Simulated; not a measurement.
# Ir2Si2Tm, a composed functional: a self-consistent calculation at fixed positions

Program: an electronic-structure code (development build), plane waves with its own PAW datasets. The cell is a known structure type with other elements put in, at an estimated volume. It was generated, and needn't be a real material.

## Input

Lengths are in Å, energies in eV and positions fractional. Keys for the starting density, mixing and convergence are left out.

```yaml
crystal:
  lattice:
    - [0.0, 3.981699, 0.0]
    - [3.981699, 0.0, 0.0]
    - [1.99085, 1.99085, -4.840298]
  atoms:
    - { symbol: Ir, position: [0.75, 0.25, 0.5] }
    - { symbol: Ir, position: [0.25, 0.75, 0.5] }
    - { symbol: Si, position: [0.375, 0.375, 0.25] }
    - { symbol: Si, position: [0.625, 0.625, 0.75] }
    - { symbol: Tm, position: [0.0, 0.0, 0.0] }
kpoints:
  mp_grid: { grid: [3, 3, 2], shift: [0, 0, 0] }
magnetization:
  spin_polarized: false
scf:
  occupations: { method: methfessel_paxton, width: 0.0133 }
hamiltonian:
  pseudopotentials: { kind: paw }
  xc:
    exchange: pbe
    correlation: pbe
    exx: [{ coeff: 0.327, omega: 0.492 }, { coeff: 0.059 }]
basis:
  ecutwfc: 420
```

## Result

The hybrid ran on the mesh above. Its free energy and density were then corrected to a 5×5×4 mesh, by adding the change that a PBE run showed between the two meshes.

- Free energy: -38060.6149 eV per cell, -7612.1230 eV per atom (its zero depends on the PAW datasets)
- Valence electrons: 65
- k-points at the start of the run: 8
- Spin: not polarised

Electrons near each atom are the smooth valence density's integral over a sphere (radii in Å: Ir 1.40, Si 1.40, Tm 1.40). The spheres may overlap, only waves up to 11 Å⁻¹ are summed, and the values aren't ionic charges.

| Atom | Electrons |
|---|---|
| Ir 1 | 16.56 |
| Ir 2 | 16.56 |
| Si 3 | 4.40 |
| Si 4 | 4.40 |
| Tm 5 | 20.74 |

Long-wave Fourier components of the smooth valence density, as its integral over the cell times exp(-iG·r), in electrons:

| h k l | d, Å | Re | Im |
|---|---|---|---|
| 0 0 1 | 4.840 | -8.14 | 0.00 |
| 0 1 0 | 3.682 | 14.9 | 0.00 |
| 1 0 0 | 3.682 | 14.9 | 0.00 |
| 0 1 1 | 3.682 | 14.9 | 0.00 |
| 1 0 1 | 3.682 | 14.9 | 0.00 |
| 1 1 1 | 2.816 | -1.91 | 0.00 |
| 1 -1 0 | 2.816 | -1.93 | 0.00 |
| 0 1 2 | 2.507 | 14.7 | 0.00 |
| 0 1 -1 | 2.507 | 14.6 | 0.00 |
| 1 0 2 | 2.507 | 14.7 | 0.00 |
| 1 0 -1 | 2.507 | 14.6 | 0.00 |
| 1 1 0 | 2.434 | 29.1 | 0.00 |
| 1 1 2 | 2.434 | 29.1 | 0.00 |
| 1 -1 1 | 2.434 | 29.1 | 0.00 |

A later search on this cell and these settings reached a state 98 meV per atom lower, so the state above isn't the ground state.
